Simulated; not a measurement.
# B4P2Fe10, r2SCAN: a self-consistent calculation at fixed positions

Program: an electronic-structure code (development build), plane waves with its own PAW datasets. The cell is disordered. It was generated, and needn't be a real material.

## Input

Lengths are in Å, energies in eV and positions fractional. Keys for the starting density, mixing and convergence are left out.

```yaml
crystal:
  lattice:
    - [5.221341, -0.650238, 0.216186]
    - [-0.04939, 6.041723, -0.308359]
    - [0.610213, -0.706076, 5.19165]
  atoms:
    - { symbol: B, position: [0.532253, 0.81104, 0.357118] }
    - { symbol: B, position: [0.405074, 0.079887, 0.70745] }
    - { symbol: B, position: [0.636728, 0.349786, 0.400131] }
    - { symbol: B, position: [0.783098, 0.48837, 0.047227] }
    - { symbol: P, position: [0.812015, 0.882864, 0.098994] }
    - { symbol: P, position: [0.319263, 0.882886, 0.105739] }
    - { symbol: Fe, position: [0.762041, 0.071968, 0.498527] }
    - { symbol: Fe, position: [0.979254, 0.273584, 0.192731] }
    - { symbol: Fe, position: [0.258982, 0.252874, 0.474784] }
    - { symbol: Fe, position: [0.420434, 0.431835, 0.857656] }
    - { symbol: Fe, position: [0.60328, 0.162593, 0.016503] }
    - { symbol: Fe, position: [0.899562, 0.449009, 0.651263] }
    - { symbol: Fe, position: [0.662906, 0.761635, 0.728636] }
    - { symbol: Fe, position: [0.24382, 0.581434, 0.284001] }
    - { symbol: Fe, position: [0.22163, 0.74625, 0.718338] }
    - { symbol: Fe, position: [0.016637, 0.068584, 0.796474] }
kpoints:
  mp_grid: { grid: [4, 3, 4], shift: [0.5, 0.0, 0.5] }
magnetization:
  spin_polarized: false
scf:
  occupations: { method: fermi_dirac }
  lower_state_search: "off"
hamiltonian:
  pseudopotentials: { kind: paw }
  xc: r2scan
basis:
  ecutwfc: 500
```

## Result

- Free energy: -46990.4012 eV per cell, -2936.9001 eV per atom (its zero depends on the PAW datasets)
- Energy extrapolated to zero smearing: -46990.0460 eV per cell
- Valence electrons: 182
- k-points at the start of the run: 24
- Spin: not polarised

Electrons near each atom are the smooth valence density's integral over a sphere (radii in Å: B 1.15, P 1.39, Fe 1.40). The spheres may overlap, only waves up to 11 Å⁻¹ are summed, and the values aren't ionic charges.

| Atom | Electrons |
|---|---|
| B 1 | 3.31 |
| B 2 | 3.22 |
| B 3 | 3.10 |
| B 4 | 2.79 |
| P 5 | 5.62 |
| P 6 | 5.34 |
| Fe 7 | 16.97 |
| Fe 8 | 16.87 |
| Fe 9 | 16.51 |
| Fe 10 | 16.18 |
| Fe 11 | 16.87 |
| Fe 12 | 16.49 |
| Fe 13 | 16.38 |
| Fe 14 | 16.48 |
| Fe 15 | 16.44 |
| Fe 16 | 16.78 |

Long-wave Fourier components of the smooth valence density, as its integral over the cell times exp(-iG·r), in electrons:

| h k l | d, Å | Re | Im |
|---|---|---|---|
| 0 1 0 | 5.913 | -2.67 | -24.2 |
| 1 0 0 | 5.159 | 6.47 | -2.31 |
| 0 0 1 | 5.125 | -8.22 | 27.3 |
| 0 1 -1 | 4.236 | 20.5 | -6.70 |
| 1 -1 0 | 4.107 | -6.08 | 34.3 |
| 1 0 1 | 3.946 | -20.6 | 0.91 |
| 1 1 0 | 3.700 | 11.6 | 10.0 |
| 1 -1 1 | 3.651 | 16.4 | 7.21 |
| 0 1 1 | 3.589 | -16.6 | 2.30 |
| 1 0 -1 | 3.389 | -4.02 | 6.78 |
| 1 1 1 | 3.006 | 23.7 | 9.06 |
| 1 1 -1 | 2.993 | 6.55 | -1.99 |
| 0 2 0 | 2.956 | -12.2 | -12.5 |
| 1 -1 -1 | 2.890 | -13.9 | -26.2 |

This state isn't known to be the ground state.
